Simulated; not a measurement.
# Ca2Sc4, r2SCAN: a self-consistent calculation at fixed positions

Program: an electronic-structure code (development build), plane waves with its own PAW datasets. The cell is a known structure type with other elements put in, at an estimated volume. It was generated, and needn't be a real material.

## Input

Lengths are in Å, energies in eV and positions fractional. Keys for the starting density, mixing and convergence are left out.

```yaml
crystal:
  lattice:
    - [4.250624, 0.0, 0.0]
    - [2.125312, -7.72343, 0.0]
    - [0.0, 0.0, -4.174335]
  atoms:
    - { symbol: Ca, position: [0.0974, 0.8052, 0.75] }
    - { symbol: Ca, position: [0.9026, 0.1948, 0.25] }
    - { symbol: Sc, position: [0.4342, 0.1316, 0.75] }
    - { symbol: Sc, position: [0.5658, 0.8684, 0.25] }
    - { symbol: Sc, position: [0.7449, 0.5102, 0.75] }
    - { symbol: Sc, position: [0.2551, 0.4898, 0.25] }
kpoints:
  mp_grid: { grid: [5, 3, 4], shift: [0.5, 0.5, 0.5] }
magnetization:
  spin_polarized: false
scf:
  occupations: { method: gaussian, width: 0.293 }
  lower_state_search: "off"
hamiltonian:
  pseudopotentials: { kind: paw }
  xc: r2scan
basis:
  ecutwfc: 500
```

## Result

- Free energy: -12201.9201 eV per cell, -2033.6533 eV per atom (its zero depends on the PAW datasets)
- Energy extrapolated to zero smearing: -12201.7053 eV per cell
- Valence electrons: 64
- k-points at the start of the run: 16
- Spin: not polarised

Electrons near each atom are the smooth valence density's integral over a sphere (radii in Å: Ca 1.40, Sc 1.40). The spheres may overlap, only waves up to 11 Å⁻¹ are summed, and the values aren't ionic charges.

| Atom | Electrons |
|---|---|
| Ca 1 | 8.72 |
| Ca 2 | 8.72 |
| Sc 3 | 9.60 |
| Sc 4 | 9.60 |
| Sc 5 | 9.58 |
| Sc 6 | 9.58 |

Long-wave Fourier components of the smooth valence density, as its integral over the cell times exp(-iG·r), in electrons:

| h k l | d, Å | Re | Im |
|---|---|---|---|
| 0 1 0 | 7.723 | -0.28 | 0.00 |
| 1 0 0 | 4.098 | -3.46 | 0.00 |
| 1 1 0 | 4.098 | -3.46 | 0.00 |
| 0 2 0 | 3.862 | 3.41 | 0.00 |
| 0 1 1 | 3.672 | -2.43 | 0.00 |
| 0 1 -1 | 3.672 | 2.43 | 0.00 |
| 1 2 0 | 3.278 | -6.17 | 0.00 |
| 1 -1 0 | 3.278 | -6.18 | 0.00 |
| 1 0 1 | 2.924 | -1.00 | 0.00 |
| 1 0 -1 | 2.924 | 1.00 | 0.00 |
| 1 1 1 | 2.924 | 1.00 | 0.00 |
| 1 1 -1 | 2.924 | -1.00 | 0.00 |
| 0 2 1 | 2.835 | 6.37 | 0.00 |
| 0 2 -1 | 2.835 | -6.37 | 0.00 |

This state isn't known to be the ground state.
